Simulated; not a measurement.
# Bi4Re2Te4S4, PBE: a self-consistent calculation at fixed positions

Program: an electronic-structure code (development build), plane waves with its own PAW datasets. The cell is a known structure type with other elements put in, then strained and with its atoms displaced. It was generated, and needn't be a real material.

## Input

Lengths are in Å, energies in eV and positions fractional. Keys for the starting density, mixing and convergence are left out.

```yaml
crystal:
  lattice:
    - [4.333361, -0.023121, 0.029928]
    - [-2.186704, 3.58288, -0.012221]
    - [-1.984844, 1.221947, 26.37035]
  atoms:
    - { symbol: Bi, position: [0.041413, 0.134254, 0.80287] }
    - { symbol: Bi, position: [0.097946, 0.981917, 0.181773] }
    - { symbol: Bi, position: [0.214387, 0.795706, 0.440109] }
    - { symbol: Bi, position: [0.877938, 0.085562, 0.557036] }
    - { symbol: Re, position: [0.677214, 0.325367, 0.943549] }
    - { symbol: Re, position: [0.373115, 0.593328, 0.077324] }
    - { symbol: Te, position: [0.655372, 0.517934, 0.734138] }
    - { symbol: Te, position: [0.436356, 0.584507, 0.2574] }
    - { symbol: Te, position: [0.780283, 0.143125, 0.365967] }
    - { symbol: Te, position: [0.207166, 0.77702, 0.611751] }
    - { symbol: S, position: [0.320774, 0.747845, 0.8726] }
    - { symbol: S, position: [0.725222, 0.280816, 0.118586] }
    - { symbol: S, position: [0.087158, 0.085447, 0.998772] }
    - { symbol: S, position: [0.529221, 0.505178, 0.497905] }
kpoints:
  mp_grid: { grid: [5, 5, 1], shift: [0.5, 0.5, 0.5] }
magnetization:
  spin_polarized: false
scf:
  occupations: { method: fermi_dirac }
  lower_state_search: "off"
hamiltonian:
  pseudopotentials: { kind: paw }
  xc: pbe
basis:
  ecutwfc: 420
```

## Result

- Free energy: -102843.0455 eV per cell, -7345.9318 eV per atom (its zero depends on the PAW datasets)
- Energy extrapolated to zero smearing: -102842.8609 eV per cell
- Valence electrons: 178
- k-points at the start of the run: 13
- Spin: not polarised

Electrons near each atom are the smooth valence density's integral over a sphere (radii in Å: Bi 1.40, Re 1.40, Te 1.40, S 1.32). The spheres may overlap, only waves up to 11 Å⁻¹ are summed, and the values aren't ionic charges.

| Atom | Electrons |
|---|---|
| Bi 1 | 12.67 |
| Bi 2 | 12.65 |
| Bi 3 | 12.73 |
| Bi 4 | 12.88 |
| Re 5 | 12.93 |
| Re 6 | 13.09 |
| Te 7 | 14.06 |
| Te 8 | 14.00 |
| Te 9 | 14.03 |
| Te 10 | 14.23 |
| S 11 | 5.09 |
| S 12 | 5.24 |
| S 13 | 5.06 |
| S 14 | 5.37 |

Long-wave Fourier components of the smooth valence density, as its integral over the cell times exp(-iG·r), in electrons:

| h k l | d, Å | Re | Im |
|---|---|---|---|
| 0 0 1 | 26.382 | -6.10 | -2.96 |
| 0 0 2 | 13.191 | 1.75 | -5.36 |
| 0 0 3 | 8.794 | -9.82 | -1.53 |
| 0 0 4 | 6.596 | 0.86 | -4.48 |
| 0 0 5 | 5.277 | 18.6 | 14.0 |
| 0 0 6 | 4.397 | -31.8 | 6.23 |
| 0 0 7 | 3.769 | -7.09 | 3.00 |
| 1 -1 -1 | 3.716 | -2.29 | -6.16 |
| 1 -1 0 | 3.710 | 2.28 | 9.17 |
| 1 0 0 | 3.685 | 0.79 | -4.69 |
| 1 0 -1 | 3.666 | -1.33 | -9.11 |
| 1 -1 -2 | 3.651 | -22.2 | 10.9 |
| 1 -1 1 | 3.633 | 29.6 | -3.38 |
| 1 0 1 | 3.633 | -18.4 | 7.99 |

This state isn't known to be the ground state.
